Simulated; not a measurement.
# ScP2O8Cs, r2SCAN: a self-consistent calculation at fixed positions

Program: an electronic-structure code (development build), plane waves with its own PAW datasets. The cell is a known structure type with other elements put in, then strained and with its atoms displaced. It was generated, and needn't be a real material.

## Input

Lengths are in Å, energies in eV and positions fractional. Keys for the starting density, mixing and convergence are left out.

```yaml
crystal:
  lattice:
    - [4.852614, 0.022315, -0.063906]
    - [-2.406981, 4.051064, -0.015177]
    - [-0.122207, -0.104069, 8.882365]
  atoms:
    - { symbol: Sc, position: [0.003542, 0.012101, 0.499426] }
    - { symbol: P, position: [0.342542, 0.673357, 0.68788] }
    - { symbol: P, position: [0.65404, 0.327535, 0.315447] }
    - { symbol: O, position: [0.333797, 0.673464, 0.844757] }
    - { symbol: O, position: [0.665976, 0.324666, 0.152422] }
    - { symbol: O, position: [0.351959, 0.043069, 0.374506] }
    - { symbol: O, position: [0.944986, 0.288878, 0.376302] }
    - { symbol: O, position: [0.703615, 0.652897, 0.378411] }
    - { symbol: O, position: [0.658193, 0.959513, 0.628737] }
    - { symbol: O, position: [0.058339, 0.701799, 0.626094] }
    - { symbol: O, position: [0.296279, 0.338793, 0.62609] }
    - { symbol: Cs, position: [0.0064, 0.999237, 9.2e-05] }
kpoints:
  mp_grid: { grid: [4, 5, 2], shift: [0.5, 0.5, 0.0] }
magnetization:
  spin_polarized: false
scf:
  occupations: { method: fermi_dirac, width: 0.0935 }
  lower_state_search: "off"
hamiltonian:
  pseudopotentials: { kind: paw }
  xc: r2scan
basis:
  ecutwfc: 500
```

## Result

- Free energy: -13898.7165 eV per cell, -1158.2264 eV per atom (its zero depends on the PAW datasets)
- Energy extrapolated to zero smearing: -13898.5422 eV per cell
- Valence electrons: 78
- k-points at the start of the run: 20
- Spin: not polarised

Electrons near each atom are the smooth valence density's integral over a sphere (radii in Å: Sc 1.40, P 1.39, O 0.95, Cs 1.40). The spheres may overlap, only waves up to 11 Å⁻¹ are summed, and the values aren't ionic charges.

| Atom | Electrons |
|---|---|
| Sc 1 | 11.41 |
| P 2 | 10.38 |
| P 3 | 10.19 |
| O 4 | 6.01 |
| O 5 | 5.93 |
| O 6 | 5.94 |
| O 7 | 5.90 |
| O 8 | 5.96 |
| O 9 | 5.89 |
| O 10 | 5.89 |
| O 11 | 5.94 |
| Cs 12 | 6.69 |

Long-wave Fourier components of the smooth valence density, as its integral over the cell times exp(-iG·r), in electrons:

| h k l | d, Å | Re | Im |
|---|---|---|---|
| 0 0 1 | 8.878 | -23.8 | 0.32 |
| 0 0 2 | 4.439 | 5.57 | 0.08 |
| 1 0 0 | 4.181 | 5.38 | -0.33 |
| 1 -1 0 | 4.149 | 4.91 | 0.28 |
| 0 1 0 | 4.061 | 6.89 | -0.89 |
| 1 0 -1 | 3.835 | -19.7 | -0.22 |
| 1 -1 -1 | 3.775 | 8.15 | -0.51 |
| 1 -1 1 | 3.743 | -19.4 | -0.63 |
| 1 0 1 | 3.733 | 8.32 | 0.04 |
| 0 1 -1 | 3.726 | 8.01 | 0.88 |
| 0 1 1 | 3.661 | -19.4 | 0.60 |
| 1 0 -2 | 3.098 | 11.5 | 0.26 |
| 1 -1 -2 | 3.048 | 14.0 | -0.24 |
| 0 1 -2 | 3.032 | 13.8 | -0.66 |

This state isn't known to be the ground state.
